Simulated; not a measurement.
# Ni4Ta2Ga2F, CAM-B3LYP: a self-consistent calculation at fixed positions

Program: an electronic-structure code (development build), plane waves with its own PAW datasets. The cell is a crystal's, with a point defect. It was generated, and needn't be a real material.

## Input

Lengths are in Å, energies in eV and positions fractional. Keys for the starting density, mixing and convergence are left out.

```yaml
crystal:
  lattice:
    - [-3.18906, 6.25158, 3.109394]
    - [3.148347, -0.01743, 3.103541]
    - [3.122147, 3.087948, 0.00877]
  atoms:
    - { symbol: Ni, position: [0.140074, 0.371971, 0.294581] }
    - { symbol: Ni, position: [0.638894, 0.878551, 0.247568] }
    - { symbol: Ni, position: [0.35948, 0.153136, 0.729969] }
    - { symbol: Ni, position: [0.865917, 0.644345, 0.77723] }
    - { symbol: Ta, position: [0.226506, 0.747893, 0.489105] }
    - { symbol: Ta, position: [0.753937, 0.295869, 0.505886] }
    - { symbol: Ga, position: [0.987228, 0.979589, 0.989144] }
    - { symbol: Ga, position: [0.486067, 0.465748, 0.04378] }
    - { symbol: F, position: [0.662997, 0.653927, 0.105206] }
kpoints:
  mp_grid: { grid: [2, 3, 3], shift: [0, 0, 0] }
magnetization:
  spin_polarized: false
scf:
  occupations: { method: cold, width: 0.1033 }
hamiltonian:
  pseudopotentials: { kind: paw }
  xc: cam_b3lyp
total_charge: 1
basis:
  ecutwfc: 420
```

## Result

The hybrid ran on the mesh above. Its free energy and density were then corrected to a 3×5×5 mesh, by adding the change that a BLYP run showed between the two meshes.

- Free energy: -51710.2450 eV per cell, -5745.5828 eV per atom (its zero depends on the PAW datasets)
- Valence electrons: 130
- k-points at the start of the run: 10
- Spin: not polarised

Electrons near each atom are the smooth valence density's integral over a sphere (radii in Å: Ni 1.38, Ta 1.40, Ga 1.40, F 0.96). The spheres may overlap, only waves up to 11 Å⁻¹ are summed, and the values aren't ionic charges.

| Atom | Electrons |
|---|---|
| Ni 1 | 17.90 |
| Ni 2 | 20.22 |
| Ni 3 | 17.72 |
| Ni 4 | 18.20 |
| Ta 5 | 10.88 |
| Ta 6 | 11.03 |
| Ga 7 | 12.14 |
| Ga 8 | 12.67 |
| F 9 | 7.59 |

Long-wave Fourier components of the smooth valence density, as its integral over the cell times exp(-iG·r), in electrons:

| h k l | d, Å | Re | Im |
|---|---|---|---|
| 1 0 0 | 7.243 | -1.01 | 5.08 |
| 0 1 1 | 3.772 | 4.44 | 13.2 |
| 0 1 0 | 3.748 | -5.73 | 3.13 |
| 1 0 1 | 3.735 | -0.54 | 16.4 |
| 2 0 0 | 3.621 | -8.08 | -3.43 |
| 1 -1 0 | 3.617 | 19.5 | -4.58 |
| 1 1 1 | 3.590 | 3.58 | 0.67 |
| 0 0 1 | 3.577 | 5.17 | -5.44 |
| 1 -1 -1 | 3.145 | -18.8 | -2.27 |
| 2 0 1 | 3.111 | -26.9 | 5.80 |
| 1 1 0 | 3.101 | -26.9 | 3.49 |
| 2 -1 0 | 2.889 | -3.04 | 2.79 |
| 1 0 -1 | 2.854 | -5.23 | 3.98 |
| 2 1 1 | 2.851 | -2.12 | -6.79 |

This state isn't known to be the ground state.
